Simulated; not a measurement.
# Pt3BSc, r2SCAN: a self-consistent calculation at fixed positions

Program: an electronic-structure code (development build), plane waves with its own PAW datasets. The cell is a known structure type with other elements put in, at an estimated volume. It was generated, and needn't be a real material.

## Input

Lengths are in Å, energies in eV and positions fractional. Keys for the starting density, mixing and convergence are left out.

```yaml
crystal:
  lattice:
    - [3.846656, 0.0, 0.0]
    - [0.0, 3.846656, 0.0]
    - [0.0, 0.0, 4.873072]
  atoms:
    - { symbol: Pt, position: [0.0, 0.5, 0.5] }
    - { symbol: Pt, position: [0.5, 0.0, 0.5] }
    - { symbol: B, position: [0.5, 0.5, 0.665] }
    - { symbol: Sc, position: [0.0, 0.0, 0.0] }
    - { symbol: Pt, position: [0.5, 0.5, 0.1076] }
kpoints:
  mp_grid: { grid: [5, 5, 4], shift: [0.0, 0.0, 0.5] }
magnetization:
  spin_polarized: false
scf:
  occupations: { method: fermi_dirac }
  lower_state_search: "off"
hamiltonian:
  pseudopotentials: { kind: paw }
  xc: r2scan
basis:
  ecutwfc: 500
```

## Result

- Free energy: -39911.6460 eV per cell, -7982.3292 eV per atom (its zero depends on the PAW datasets)
- Energy extrapolated to zero smearing: -39911.6181 eV per cell
- Valence electrons: 68
- k-points at the start of the run: 12
- Spin: not polarised

Electrons near each atom are the smooth valence density's integral over a sphere (radii in Å: Pt 1.40, B 1.15, Sc 1.40). The spheres may overlap, only waves up to 11 Å⁻¹ are summed, and the values aren't ionic charges.

| Atom | Electrons |
|---|---|
| Pt 1 | 17.43 |
| Pt 2 | 17.43 |
| B 3 | 3.43 |
| Sc 4 | 9.49 |
| Pt 5 | 17.34 |

Long-wave Fourier components of the smooth valence density, as its integral over the cell times exp(-iG·r), in electrons:

| h k l | d, Å | Re | Im |
|---|---|---|---|
| 0 0 1 | 4.873 | -10.4 | -7.28 |
| 0 1 0 | 3.847 | -7.45 | 0.00 |
| 1 0 0 | 3.847 | -7.45 | 0.00 |
| 0 1 1 | 3.019 | -1.66 | 5.60 |
| 0 1 -1 | 3.019 | -1.66 | -5.60 |
| 1 0 1 | 3.019 | -1.66 | 5.60 |
| 1 0 -1 | 3.019 | -1.66 | -5.60 |
| 1 1 0 | 2.720 | -3.00 | 0.00 |
| 1 -1 0 | 2.720 | -3.00 | 0.00 |
| 0 0 2 | 2.437 | 23.9 | -9.29 |
| 1 1 1 | 2.375 | 27.7 | -4.48 |
| 1 1 -1 | 2.375 | 27.7 | 4.48 |
| 1 -1 1 | 2.375 | 27.7 | -4.48 |
| 1 -1 -1 | 2.375 | 27.7 | 4.48 |

This state isn't known to be the ground state.
